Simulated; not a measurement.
# Fe2Li2P2Lu2Zn2, r2SCAN: a self-consistent calculation at fixed positions

Program: an electronic-structure code (development build), plane waves with its own PAW datasets. The cell is a stack of two films. It was generated, and needn't be a real material.

## Input

Lengths are in Å, energies in eV and positions fractional. Keys for the starting density, mixing and convergence are left out.

```yaml
crystal:
  lattice:
    - [3.5372, 0.043201, 0.028145]
    - [0.043201, 3.494294, -0.022548]
    - [0.109017, -0.087335, 13.463004]
  atoms:
    - { symbol: Fe, position: [0.36359, 0.491535, 0.218399] }
    - { symbol: Fe, position: [0.906879, 0.970417, 0.229207] }
    - { symbol: Li, position: [0.846742, 0.488399, 0.125987] }
    - { symbol: Li, position: [0.375811, 0.040727, 0.33513] }
    - { symbol: P, position: [0.889845, 0.462088, 0.331958] }
    - { symbol: P, position: [0.365587, 0.006948, 0.123648] }
    - { symbol: Lu, position: [0.831636, 0.295659, 0.665871] }
    - { symbol: Lu, position: [0.844166, 0.316548, 0.926605] }
    - { symbol: Zn, position: [0.383554, 0.829686, 0.563286] }
    - { symbol: Zn, position: [0.279475, 0.74969, 0.808454] }
kpoints:
  mp_grid: { grid: [5, 5, 2], shift: [0.5, 0.0, 0.0] }
magnetization:
  spin_polarized: false
scf:
  occupations: { method: fermi_dirac, width: 0.0126 }
  lower_state_search: "off"
hamiltonian:
  pseudopotentials: { kind: paw }
  xc: r2scan
basis:
  ecutwfc: 500
```

## Result

- Free energy: -47038.6683 eV per cell, -4703.8668 eV per atom (its zero depends on the PAW datasets)
- Energy extrapolated to zero smearing: -47038.6652 eV per cell
- Valence electrons: 122
- k-points at the start of the run: 26
- Spin: not polarised

Electrons near each atom are the smooth valence density's integral over a sphere (radii in Å: Fe 1.40, Li 1.40, P 1.39, Lu 1.40, Zn 1.40). The spheres may overlap, only waves up to 11 Å⁻¹ are summed, and the values aren't ionic charges.

| Atom | Electrons |
|---|---|
| Fe 1 | 16.85 |
| Fe 2 | 16.81 |
| Li 3 | 4.07 |
| Li 4 | 3.69 |
| P 5 | 4.96 |
| P 6 | 5.25 |
| Lu 7 | 22.86 |
| Lu 8 | 22.80 |
| Zn 9 | 11.20 |
| Zn 10 | 11.34 |

Long-wave Fourier components of the smooth valence density, as its integral over the cell times exp(-iG·r), in electrons:

| h k l | d, Å | Re | Im |
|---|---|---|---|
| 0 0 1 | 13.461 | 9.66 | 4.42 |
| 0 0 2 | 6.730 | -29.5 | -12.7 |
| 0 0 3 | 4.487 | 0.25 | 45.5 |
| 1 0 0 | 3.536 | 13.3 | 13.9 |
| 0 1 0 | 3.493 | -8.60 | -17.3 |
| 1 0 1 | 3.434 | -2.84 | 12.6 |
| 1 0 -1 | 3.406 | 21.7 | 0.96 |
| 0 1 -1 | 3.392 | -20.1 | -3.54 |
| 0 1 1 | 3.370 | 3.03 | -15.4 |
| 0 0 4 | 3.365 | -1.01 | 26.5 |
| 1 0 2 | 3.151 | -2.52 | 10.2 |
| 0 1 -2 | 3.117 | 2.28 | -0.81 |
| 1 0 -2 | 3.110 | -5.98 | 0.82 |
| 0 1 2 | 3.084 | -0.48 | -6.26 |

This state isn't known to be the ground state.
